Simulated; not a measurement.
# K2CdSe2O6, r2SCAN: a self-consistent calculation at fixed positions

Program: an electronic-structure code (development build), plane waves with its own PAW datasets. The cell is strained, with displaced atoms. It was generated, and needn't be a real material.

## Input

Lengths are in Å, energies in eV and positions fractional. Keys for the starting density, mixing and convergence are left out.

```yaml
crystal:
  lattice:
    - [5.712824, -0.006644, 0.028293]
    - [-2.862166, 4.990936, -0.060047]
    - [0.035201, -3.38383, 6.354061]
  atoms:
    - { symbol: K, position: [0.810215, 0.60364, 0.40741] }
    - { symbol: K, position: [0.194469, 0.382131, 0.58045] }
    - { symbol: Cd, position: [0.984898, 0.99145, 0.000112] }
    - { symbol: Se, position: [0.623817, 0.252409, 0.866574] }
    - { symbol: Se, position: [0.384713, 0.767501, 0.139086] }
    - { symbol: O, position: [0.761704, 0.04143, 0.768583] }
    - { symbol: O, position: [0.72704, 0.472159, 0.75622] }
    - { symbol: O, position: [0.27804, 0.01198, 0.756787] }
    - { symbol: O, position: [0.252606, 0.981073, 0.235834] }
    - { symbol: O, position: [0.723271, 0.960232, 0.232648] }
    - { symbol: O, position: [0.257071, 0.529359, 0.228583] }
kpoints:
  mp_grid: { grid: [4, 4, 3], shift: [0.5, 0.0, 0.5] }
magnetization:
  spin_polarized: false
scf:
  occupations: { method: cold, width: 0.0199 }
  lower_state_search: "off"
hamiltonian:
  pseudopotentials: { kind: paw }
  xc: r2scan
basis:
  ecutwfc: 500
```

## Result

- Free energy: -25720.1892 eV per cell, -2338.1990 eV per atom (its zero depends on the PAW datasets)
- Energy extrapolated to zero smearing: -25720.1892 eV per cell
- Valence electrons: 106
- k-points at the start of the run: 24
- Spin: not polarised

Electrons near each atom are the smooth valence density's integral over a sphere (radii in Å: K 1.40, Cd 1.40, Se 1.40, O 0.95). The spheres may overlap, only waves up to 11 Å⁻¹ are summed, and the values aren't ionic charges.

| Atom | Electrons |
|---|---|
| K 1 | 7.82 |
| K 2 | 7.83 |
| Cd 3 | 18.59 |
| Se 4 | 17.26 |
| Se 5 | 17.65 |
| O 6 | 5.80 |
| O 7 | 5.85 |
| O 8 | 5.78 |
| O 9 | 5.82 |
| O 10 | 5.86 |
| O 11 | 5.89 |

Long-wave Fourier components of the smooth valence density, as its integral over the cell times exp(-iG·r), in electrons:

| h k l | d, Å | Re | Im |
|---|---|---|---|
| 0 0 1 | 6.322 | 26.6 | -0.74 |
| 0 1 -1 | 4.845 | -2.71 | 1.95 |
| 1 0 0 | 4.791 | -0.36 | 1.91 |
| 1 -1 0 | 4.779 | -0.52 | -0.33 |
| 1 -1 1 | 4.429 | 17.9 | 1.22 |
| 1 0 -1 | 4.391 | 17.1 | 2.17 |
| 0 1 0 | 4.381 | 17.7 | 0.59 |
| 0 1 -2 | 3.469 | -16.2 | 0.65 |
| 1 0 1 | 3.424 | -16.1 | 2.31 |
| 1 -1 -1 | 3.398 | -15.7 | 0.69 |
| 0 0 2 | 3.161 | -11.4 | -0.77 |
| 1 -1 2 | 3.040 | 43.6 | 1.04 |
| 1 0 -2 | 3.012 | 43.9 | 0.36 |
| 0 1 1 | 2.993 | 45.2 | 0.34 |

This state isn't known to be the ground state.
